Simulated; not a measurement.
# Se6P2Cd2, r2SCAN with spin-orbit coupling: a self-consistent calculation at fixed positions

Program: an electronic-structure code (development build), plane waves with its own PAW datasets. The cell is a known structure type with other elements put in, then strained and with its atoms displaced. It was generated, and needn't be a real material.

## Input

Lengths are in Å, energies in eV and positions fractional. Keys for the starting density, mixing and convergence are left out.

```yaml
crystal:
  lattice:
    - [6.465086, -0.009272, -0.000878]
    - [-3.162281, 5.671216, 0.001723]
    - [-1.990801, -2.023819, 6.818032]
  atoms:
    - { symbol: Se, position: [0.08601, 0.346189, 0.200414] }
    - { symbol: Se, position: [0.92184, 0.655581, 0.809368] }
    - { symbol: Se, position: [0.299334, 0.271704, 0.728337] }
    - { symbol: Se, position: [0.713618, 0.74782, 0.276655] }
    - { symbol: Se, position: [0.50558, 0.148655, 0.307685] }
    - { symbol: Se, position: [0.509144, 0.868799, 0.734448] }
    - { symbol: P, position: [0.45936, 0.436546, 0.351532] }
    - { symbol: P, position: [0.547548, 0.582221, 0.670185] }
    - { symbol: Cd, position: [0.863107, 0.223336, 0.664648] }
    - { symbol: Cd, position: [0.105838, 0.751972, 0.355207] }
kpoints:
  mp_grid: { grid: [4, 4, 3], shift: [0.0, 0.5, 0.0] }
magnetization:
  noncollinear: true
  spin_orbit: true
scf:
  occupations: { method: fermi_dirac }
hamiltonian:
  pseudopotentials: { kind: paw_fr }
  xc: r2scan
basis:
  ecutwfc: 500
```

## Result

- Free energy: -50889.7854 eV per cell, -5088.9785 eV per atom (its zero depends on the PAW datasets)
- Energy extrapolated to zero smearing: -50889.7854 eV per cell
- Valence electrons: 146
- k-points at the start of the run: 24
- Spin: spinor wavefunctions, with every site's spin moment under 0.01 μB

Electrons near each atom are the smooth valence density's integral over a sphere (radii in Å: Se 1.40, P 1.39, Cd 1.40). The spheres may overlap, only waves up to 11 Å⁻¹ are summed, and the values aren't ionic charges.

| Atom | Electrons |
|---|---|
| Se 1 | 15.20 |
| Se 2 | 15.18 |
| Se 3 | 15.31 |
| Se 4 | 15.26 |
| Se 5 | 15.31 |
| Se 6 | 15.35 |
| P 7 | 5.53 |
| P 8 | 5.67 |
| Cd 9 | 18.71 |
| Cd 10 | 18.71 |

Long-wave Fourier components of the smooth valence density, as the integral over the cell of the density times exp(-iG·r), in electrons:

| h k l | d, Å | Re | Im |
|---|---|---|---|
| 0 0 1 | 6.818 | -26.0 | 2.23 |
| 1 -1 0 | 5.560 | -6.97 | 0.26 |
| 0 1 0 | 5.432 | -3.34 | -0.17 |
| 1 0 0 | 5.239 | 7.19 | 3.55 |
| 1 0 -1 | 5.187 | 12.9 | 2.44 |
| 0 1 -1 | 4.998 | -17.7 | -1.12 |
| 1 -1 -1 | 4.543 | 19.3 | 5.16 |
| 1 -1 1 | 4.108 | -4.18 | 1.29 |
| 0 1 1 | 3.759 | 2.95 | 3.39 |
| 1 0 1 | 3.564 | -2.97 | -3.20 |
| 1 0 -2 | 3.515 | -0.43 | -1.71 |
| 0 0 2 | 3.409 | -72.9 | 8.83 |
| 0 1 -2 | 3.349 | 35.1 | 1.73 |
| 1 1 -1 | 3.268 | -30.6 | -7.78 |

This state isn't known to be the ground state.
